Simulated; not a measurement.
# Na2Sb2Au2, a composed functional: a self-consistent calculation at fixed positions

Program: an electronic-structure code (development build), plane waves with its own PAW datasets. The cell is a known structure type with other elements put in, at an estimated volume. It was generated, and needn't be a real material.

## Input

Lengths are in Å, energies in eV and positions fractional. Keys for the starting density, mixing and convergence are left out.

```yaml
crystal:
  lattice:
    - [-2.354746, 3.854286, 4.010311]
    - [4.709492, 0.0, 0.0]
    - [2.354746, 3.854286, -4.010311]
  atoms:
    - { symbol: Na, position: [0.5913, 0.5913, 0.4087] }
    - { symbol: Na, position: [0.2201, 0.7201, 0.7799] }
    - { symbol: Sb, position: [0.64643, 0.32323, 0.99997] }
    - { symbol: Sb, position: [3.0e-05, 0.32323, 0.35357] }
    - { symbol: Au, position: [0.2028, 0.0, 0.2028] }
    - { symbol: Au, position: [0.7972, 0.0, 0.7972] }
kpoints:
  mp_grid: { grid: [3, 5, 3], shift: [0.5, 0.0, 0.5] }
magnetization:
  spin_polarized: false
scf:
  occupations: { method: fermi_dirac }
  lower_state_search: "off"
hamiltonian:
  pseudopotentials: { kind: paw }
  xc:
    exchange: { pbe: { weight: 1.0, kappa: 1.258, mu: 0.2333 } }
    correlation: pbe
basis:
  ecutwfc: 420
```

## Result

- Free energy: -42354.7344 eV per cell, -7059.1224 eV per atom (its zero depends on the PAW datasets)
- Energy extrapolated to zero smearing: -42354.6961 eV per cell
- Valence electrons: 86
- k-points at the start of the run: 16
- Spin: not polarised

Electrons near each atom are the smooth valence density's integral over a sphere (radii in Å: Na 1.40, Sb 1.40, Au 1.40). The spheres may overlap, only waves up to 11 Å⁻¹ are summed, and the values aren't ionic charges.

| Atom | Electrons |
|---|---|
| Na 1 | 8.24 |
| Na 2 | 8.21 |
| Sb 3 | 13.20 |
| Sb 4 | 13.20 |
| Au 5 | 17.86 |
| Au 6 | 17.86 |

Long-wave Fourier components of the smooth valence density, as its integral over the cell times exp(-iG·r), in electrons:

| h k l | d, Å | Re | Im |
|---|---|---|---|
| 0 0 1 | 5.558 | 9.33 | -6.50 |
| 1 0 0 | 5.558 | 9.33 | 6.50 |
| 0 1 0 | 4.061 | 11.7 | -8.31 |
| 1 -1 -1 | 4.061 | 11.7 | -8.31 |
| 0 1 1 | 4.019 | -1.29 | 0.00 |
| 1 -1 0 | 4.019 | -1.29 | 0.00 |
| 1 0 -1 | 4.010 | 11.8 | 7.79 |
| 1 0 1 | 3.854 | -21.8 | 0.00 |
| 0 1 -1 | 2.839 | 19.7 | -9.49 |
| 1 1 0 | 2.839 | 19.7 | -9.49 |
| 1 -1 -2 | 2.839 | 19.7 | -9.50 |
| 2 -1 -1 | 2.839 | 19.7 | -9.50 |
| 0 1 2 | 2.796 | -20.3 | -18.9 |
| 1 1 1 | 2.796 | -20.3 | 18.9 |

This state isn't known to be the ground state.
